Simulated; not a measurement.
# Mo2Cd2O8, a composed functional: a self-consistent calculation at fixed positions

Program: an electronic-structure code (development build), plane waves with its own PAW datasets. The cell is a known structure type with other elements put in, at an estimated volume. It was generated, and needn't be a real material.

## Input

Lengths are in Å, energies in eV and positions fractional. Keys for the starting density, mixing and convergence are left out.

```yaml
crystal:
  lattice:
    - [4.93283499, 0.0, 0.0]
    - [0.0, 6.02482046, 0.0]
    - [-0.02790907, 0.0, 5.14065848]
  atoms:
    - { symbol: Mo, position: [0.0, 0.8119, 0.25] }
    - { symbol: Mo, position: [0.0, 0.1881, 0.75] }
    - { symbol: Cd, position: [0.5, 0.69182, 0.75] }
    - { symbol: Cd, position: [0.5, 0.30818, 0.25] }
    - { symbol: O, position: [0.2538, 0.6236, 0.4014] }
    - { symbol: O, position: [0.7462, 0.6236, 0.0986] }
    - { symbol: O, position: [0.7462, 0.3764, 0.5986] }
    - { symbol: O, position: [0.2538, 0.3764, 0.9014] }
    - { symbol: O, position: [0.7835, 0.895, 0.5603] }
    - { symbol: O, position: [0.2165, 0.895, 0.9397] }
    - { symbol: O, position: [0.2165, 0.105, 0.4397] }
    - { symbol: O, position: [0.7835, 0.105, 0.0603] }
kpoints:
  mp_grid: { grid: [4, 3, 4], shift: [0.0, 0.0, 0.0] }
magnetization:
  spin_polarized: false
scf:
  occupations: { method: methfessel_paxton, width: 0.1723 }
  lower_state_search: "off"
hamiltonian:
  pseudopotentials: { kind: paw }
  xc: { exchange: rpw86, correlation: pbe }
basis:
  ecutwfc: 420
```

## Result

- Free energy: -31182.8250 eV per cell, -2598.5688 eV per atom (its zero depends on the PAW datasets)
- Energy extrapolated to zero smearing: -31182.8250 eV per cell
- Valence electrons: 116
- k-points at the start of the run: 20
- Spin: not polarised

Electrons near each atom are the smooth valence density's integral over a sphere (radii in Å: Mo 1.40, Cd 1.40, O 0.95). The spheres may overlap, only waves up to 11 Å⁻¹ are summed, and the values aren't ionic charges.

| Atom | Electrons |
|---|---|
| Mo 1 | 13.12 |
| Mo 2 | 13.12 |
| Cd 3 | 18.87 |
| Cd 4 | 18.87 |
| O 5 | 5.67 |
| O 6 | 5.67 |
| O 7 | 5.67 |
| O 8 | 5.67 |
| O 9 | 5.68 |
| O 10 | 5.68 |
| O 11 | 5.68 |
| O 12 | 5.68 |

Long-wave Fourier components of the smooth valence density, as the integral over the cell of the density times exp(-iG·r), in electrons:

| h k l | d, Å | Re | Im |
|---|---|---|---|
| 0 1 0 | 6.025 | -2.15 | 0.00 |
| 1 0 0 | 4.933 | -8.44 | 0.00 |
| 0 1 1 | 3.911 | -8.10 | 0.00 |
| 0 1 -1 | 3.911 | 8.10 | 0.00 |
| 1 1 0 | 3.817 | 21.4 | 0.00 |
| 1 -1 0 | 3.817 | 21.4 | 0.00 |
| 1 1 -1 | 3.071 | -38.7 | 0.00 |
| 1 -1 -1 | 3.071 | 38.7 | 0.00 |
| 1 1 1 | 3.058 | 38.1 | 0.00 |
| 1 -1 1 | 3.058 | -38.1 | 0.00 |
| 0 2 0 | 3.012 | -26.0 | 0.00 |
| 0 2 1 | 2.599 | 10.1 | 0.00 |
| 0 2 -1 | 2.599 | -10.1 | 0.00 |
| 1 2 0 | 2.571 | 9.69 | 0.00 |

This state isn't known to be the ground state.
